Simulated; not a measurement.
# N2F6, r2SCAN: a self-consistent calculation at fixed positions

Program: an electronic-structure code (development build), plane waves with its own PAW datasets. The cell is a crystal's, with a point defect. It was generated, and needn't be a real material.

## Input

Lengths are in Å, energies in eV and positions fractional. Keys for the starting density, mixing and convergence are left out.

```yaml
crystal:
  lattice:
    - [3.014076, 5.249986, -0.055911]
    - [-3.017657, 5.252054, -0.02374]
    - [-0.02503, -0.03578, 4.681481]
  atoms:
    - { symbol: "N", position: [0.672868, 0.659961, 0.72934] }
    - { symbol: "N", position: [0.352764, 0.337332, 0.281631] }
    - { symbol: F, position: [0.33238, 0.81663, 0.220146] }
    - { symbol: F, position: [0.849005, 0.30697, 0.272236] }
    - { symbol: F, position: [0.821442, 0.861233, 0.2476] }
    - { symbol: F, position: [0.156104, 0.131794, 0.763741] }
    - { symbol: F, position: [0.167745, 0.696838, 0.750271] }
    - { symbol: F, position: [0.703716, 0.12594, 0.762989] }
kpoints:
  mp_grid: { grid: [4, 4, 4], shift: [0.0, 0.5, 0.0] }
magnetization:
  spin_polarized: false
scf:
  occupations: { method: gaussian, width: 0.2361 }
  lower_state_search: "off"
hamiltonian:
  pseudopotentials: { kind: paw }
  xc: r2scan
basis:
  ecutwfc: 500
```

## Result

- Free energy: -5588.8985 eV per cell, -698.6123 eV per atom (its zero depends on the PAW datasets)
- Energy extrapolated to zero smearing: -5588.5587 eV per cell
- Valence electrons: 52
- k-points at the start of the run: 32
- Spin: not polarised

Electrons near each atom are the smooth valence density's integral over a sphere (radii in Å: N 1.02, F 0.96). The spheres may overlap, only waves up to 11 Å⁻¹ are summed, and the values aren't ionic charges.

| Atom | Electrons |
|---|---|
| N 1 | 3.71 |
| N 2 | 3.72 |
| F 3 | 6.32 |
| F 4 | 6.32 |
| F 5 | 6.32 |
| F 6 | 6.31 |
| F 7 | 6.32 |
| F 8 | 6.32 |

Long-wave Fourier components of the smooth valence density, as its integral over the cell times exp(-iG·r), in electrons:

| h k l | d, Å | Re | Im |
|---|---|---|---|
| 1 1 0 | 5.251 | 7.12 | -0.18 |
| 0 1 0 | 5.232 | 7.04 | 1.50 |
| 1 0 0 | 5.228 | 4.00 | 1.01 |
| 0 0 1 | 4.681 | 0.19 | 0.15 |
| 1 1 -1 | 3.521 | 2.75 | -0.99 |
| 1 0 -1 | 3.517 | -3.99 | -3.10 |
| 0 1 1 | 3.491 | 3.60 | 3.22 |
| 0 1 -1 | 3.486 | 0.29 | -0.65 |
| 1 1 1 | 3.468 | -1.37 | 0.16 |
| 1 0 1 | 3.459 | 3.53 | 0.44 |
| 1 2 0 | 3.029 | -3.85 | 1.90 |
| 2 1 0 | 3.026 | -4.58 | -3.36 |
| 1 -1 0 | 3.016 | -4.16 | 3.45 |
| 2 2 0 | 2.625 | -17.3 | -1.19 |

This state isn't known to be the ground state.
